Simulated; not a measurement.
# In4Zn2S8, PBEsol: a self-consistent calculation at fixed positions

Program: an electronic-structure code (development build), plane waves with its own PAW datasets. The cell is a slab in vacuum. It was generated, and needn't be a real material.

## Input

Lengths are in Å, energies in eV and positions fractional. Keys for the starting density, mixing and convergence are left out.

```yaml
crystal:
  lattice:
    - [3.787584, 0.0, 0.0]
    - [-1.898473, -3.343971, 0.0]
    - [0.0, 0.0, 33.929026]
  atoms:
    - { symbol: In, position: [0.71955, 0.37334, 0.598282] }
    - { symbol: In, position: [0.31848, 0.667307, 0.227119] }
    - { symbol: Zn, position: [0.083948, 0.998447, 0.096414] }
    - { symbol: Zn, position: [0.003241, 0.007839, 0.452314] }
    - { symbol: In, position: [0.30874, 0.66401, 0.70914] }
    - { symbol: In, position: [0.63816, 0.325832, 0.340635] }
    - { symbol: S, position: [0.309723, 0.611027, 0.118851] }
    - { symbol: S, position: [0.661138, 0.333936, 0.483207] }
    - { symbol: S, position: [0.952529, 0.008037, 0.574881] }
    - { symbol: S, position: [0.962468, 0.998793, 0.209718] }
    - { symbol: S, position: [0.689944, 0.377776, 0.666738] }
    - { symbol: S, position: [0.337135, 0.677348, 0.303239] }
    - { symbol: S, position: [0.011719, 0.002335, 0.019781] }
    - { symbol: S, position: [0.970952, 0.977577, 0.387715] }
kpoints:
  mp_grid: { grid: [6, 5, 1], shift: [0.0, 0.0, 0.0] }
magnetization:
  spin_polarized: false
scf:
  occupations: { method: gaussian, width: 0.2552 }
  lower_state_search: "off"
hamiltonian:
  pseudopotentials: { kind: paw }
  xc: pbesol
basis:
  ecutwfc: 420
```

## Result

- Free energy: -35744.1018 eV per cell, -2553.1501 eV per atom (its zero depends on the PAW datasets)
- Energy extrapolated to zero smearing: -35744.0063 eV per cell
- Valence electrons: 124
- k-points at the start of the run: 16
- Spin: not polarised

Electrons near each atom are the smooth valence density's integral over a sphere (radii in Å: In 1.40, Zn 1.40, S 1.32). The spheres may overlap, only waves up to 11 Å⁻¹ are summed, and the values aren't ionic charges.

| Atom | Electrons |
|---|---|
| In 1 | 11.95 |
| In 2 | 11.86 |
| Zn 3 | 11.42 |
| Zn 4 | 11.38 |
| In 5 | 11.42 |
| In 6 | 11.45 |
| S 7 | 5.36 |
| S 8 | 5.20 |
| S 9 | 5.61 |
| S 10 | 5.64 |
| S 11 | 5.45 |
| S 12 | 5.40 |
| S 13 | 4.76 |
| S 14 | 5.32 |

Long-wave Fourier components of the smooth valence density, as its integral over the cell times exp(-iG·r), in electrons:

| h k l | d, Å | Re | Im |
|---|---|---|---|
| 0 0 1 | 33.929 | -29.4 | -26.8 |
| 0 0 2 | 16.965 | -6.74 | -23.9 |
| 0 0 3 | 11.310 | 14.0 | -8.35 |
| 0 0 4 | 8.482 | -6.38 | 2.75 |
| 0 0 5 | 6.786 | -6.30 | -8.50 |
| 0 0 6 | 5.655 | -11.6 | -2.49 |
| 0 0 7 | 4.847 | -0.21 | -6.98 |
| 0 0 8 | 4.241 | -4.30 | 51.0 |
| 0 0 9 | 3.770 | 24.5 | -20.1 |
| 0 0 10 | 3.393 | 16.8 | -10.5 |
| 0 1 0 | 3.344 | 4.71 | 0.94 |
| 0 1 1 | 3.328 | 9.25 | 1.82 |
| 0 1 -1 | 3.328 | 2.54 | 23.1 |
| 1 -1 0 | 3.298 | 5.62 | -3.66 |

This state isn't known to be the ground state.
